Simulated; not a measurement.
# S8Zn2In4Sb, a composed functional: a self-consistent calculation at fixed positions

Program: an electronic-structure code (development build), plane waves with its own PAW datasets. The cell is a crystal's, with a point defect. It was generated, and needn't be a real material.

## Input

Lengths are in Å, energies in eV and positions fractional. Keys for the starting density, mixing and convergence are left out.

```yaml
crystal:
  lattice:
    - [0.002687, 5.333098, 5.458906]
    - [5.348029, 0.006861, 5.454733]
    - [5.364611, 5.345506, -0.009721]
  atoms:
    - { symbol: S, position: [0.379684, 0.365819, 0.383681] }
    - { symbol: S, position: [0.404621, 0.862574, 0.865582] }
    - { symbol: S, position: [0.367589, 0.37958, 0.877154] }
    - { symbol: S, position: [0.886996, 0.396137, 0.86068] }
    - { symbol: S, position: [0.85667, 0.381366, 0.394802] }
    - { symbol: S, position: [0.870663, 0.874278, 0.872155] }
    - { symbol: S, position: [0.382789, 0.8793, 0.367829] }
    - { symbol: S, position: [0.855995, 0.859199, 0.411181] }
    - { symbol: Zn, position: [0.486965, 0.491692, 0.495767] }
    - { symbol: Zn, position: [0.739216, 0.74905, 0.752287] }
    - { symbol: In, position: [0.125029, 0.130174, 0.13297] }
    - { symbol: In, position: [0.628498, 0.12345, 0.114252] }
    - { symbol: In, position: [0.13371, 0.118114, 0.600589] }
    - { symbol: In, position: [0.114621, 0.63673, 0.120276] }
    - { symbol: Sb, position: [0.702582, 0.518045, 0.12398] }
kpoints:
  mp_grid: { grid: [3, 3, 3], shift: [0.5, 0.0, 0.0] }
magnetization:
  spin_polarized: false
scf:
  occupations: { method: gaussian, width: 0.023 }
  lower_state_search: "off"
hamiltonian:
  pseudopotentials: { kind: paw }
  xc:
    exchange: { pbe: { weight: 1.0, kappa: 0.9, mu: 0.1676 } }
    correlation: pbe
basis:
  ecutwfc: 420
```

## Result

- Free energy: -42392.4952 eV per cell, -2826.1663 eV per atom (its zero depends on the PAW datasets)
- Energy extrapolated to zero smearing: -42392.4944 eV per cell
- Valence electrons: 139
- k-points at the start of the run: 14
- Spin: not polarised

Electrons near each atom are the smooth valence density's integral over a sphere (radii in Å: S 1.32, Zn 1.40, In 1.40, Sb 1.40). The spheres may overlap, only waves up to 11 Å⁻¹ are summed, and the values aren't ionic charges.

| Atom | Electrons |
|---|---|
| S 1 | 5.42 |
| S 2 | 5.41 |
| S 3 | 5.30 |
| S 4 | 5.66 |
| S 5 | 5.48 |
| S 6 | 5.33 |
| S 7 | 5.36 |
| S 8 | 5.34 |
| Zn 9 | 11.76 |
| Zn 10 | 12.24 |
| In 11 | 11.39 |
| In 12 | 11.36 |
| In 13 | 11.47 |
| In 14 | 11.32 |
| Sb 15 | 13.65 |

Long-wave Fourier components of the smooth valence density, as its integral over the cell times exp(-iG·r), in electrons:

| h k l | d, Å | Re | Im |
|---|---|---|---|
| 0 0 1 | 6.231 | 11.7 | -13.2 |
| 1 1 1 | 6.216 | -4.57 | -5.81 |
| 1 0 0 | 6.212 | -0.87 | 8.10 |
| 0 1 0 | 6.205 | -8.04 | -2.03 |
| 1 1 0 | 5.462 | -0.94 | -11.5 |
| 0 1 1 | 5.355 | -10.3 | 10.3 |
| 1 0 1 | 5.336 | 3.69 | 11.4 |
| 1 0 -1 | 3.829 | 9.86 | 7.43 |
| 1 2 1 | 3.819 | 25.3 | 15.1 |
| 0 1 -1 | 3.819 | 10.7 | -3.81 |
| 2 1 1 | 3.815 | 28.3 | 2.55 |
| 1 1 2 | 3.787 | 8.53 | 0.59 |
| 1 -1 0 | 3.773 | 23.1 | -9.80 |
| 1 1 -1 | 3.285 | -11.3 | 15.8 |

This state isn't known to be the ground state.
